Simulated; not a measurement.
# Mn2AlS2, r2SCAN: a self-consistent calculation at fixed positions

Program: an electronic-structure code (development build), plane waves with its own PAW datasets. The cell is a known structure type with other elements put in, at an estimated volume. It was generated, and needn't be a real material.

## Input

Lengths are in Å, energies in eV and positions fractional. Keys for the starting density, mixing and convergence are left out.

```yaml
crystal:
  lattice:
    - [3.392, 0.0, 0.0]
    - [1.696, -6.415448, 0.0]
    - [0.0, 0.0, -3.363171]
  atoms:
    - { symbol: Mn, position: [0.14491, 0.71018, 0.0] }
    - { symbol: Mn, position: [0.85509, 0.28982, 0.0] }
    - { symbol: Al, position: [0.5, 0.0, 0.5] }
    - { symbol: S, position: [0.2937, 0.4126, 0.5] }
    - { symbol: S, position: [0.7063, 0.5874, 0.5] }
kpoints:
  mp_grid: { grid: [6, 3, 5], shift: [0.0, 0.5, 0.5] }
magnetization:
  spin_polarized: false
scf:
  occupations: { method: fermi_dirac }
  lower_state_search: "off"
hamiltonian:
  pseudopotentials: { kind: paw }
  xc: r2scan
basis:
  ecutwfc: 500
```

## Result

- Free energy: -10152.7799 eV per cell, -2030.5560 eV per atom (its zero depends on the PAW datasets)
- Energy extrapolated to zero smearing: -10152.6107 eV per cell
- Valence electrons: 45
- k-points at the start of the run: 30
- Spin: not polarised

Electrons near each atom are the smooth valence density's integral over a sphere (radii in Å: Mn 1.40, Al 1.40, S 1.32). The spheres may overlap, only waves up to 11 Å⁻¹ are summed, and the values aren't ionic charges.

| Atom | Electrons |
|---|---|
| Mn 1 | 14.46 |
| Mn 2 | 14.46 |
| Al 3 | 1.79 |
| S 4 | 6.11 |
| S 5 | 6.11 |

Long-wave Fourier components of the smooth valence density, as its integral over the cell times exp(-iG·r), in electrons:

| h k l | d, Å | Re | Im |
|---|---|---|---|
| 0 1 0 | 6.415 | -13.1 | 0.00 |
| 0 0 1 | 3.363 | 15.5 | 0.00 |
| 1 0 0 | 3.279 | 11.3 | 0.00 |
| 1 1 0 | 3.279 | 11.3 | 0.00 |
| 0 2 0 | 3.208 | -15.9 | 0.00 |
| 0 1 1 | 2.979 | -1.20 | 0.00 |
| 0 1 -1 | 2.979 | -1.20 | 0.00 |
| 1 2 0 | 2.658 | -14.8 | 0.00 |
| 1 -1 0 | 2.658 | -14.8 | 0.00 |
| 1 0 1 | 2.348 | 11.5 | 0.00 |
| 1 0 -1 | 2.348 | 11.5 | 0.00 |
| 1 1 1 | 2.348 | 11.5 | 0.00 |
| 1 1 -1 | 2.348 | 11.5 | 0.00 |
| 0 2 1 | 2.321 | -16.4 | 0.00 |

This state isn't known to be the ground state.
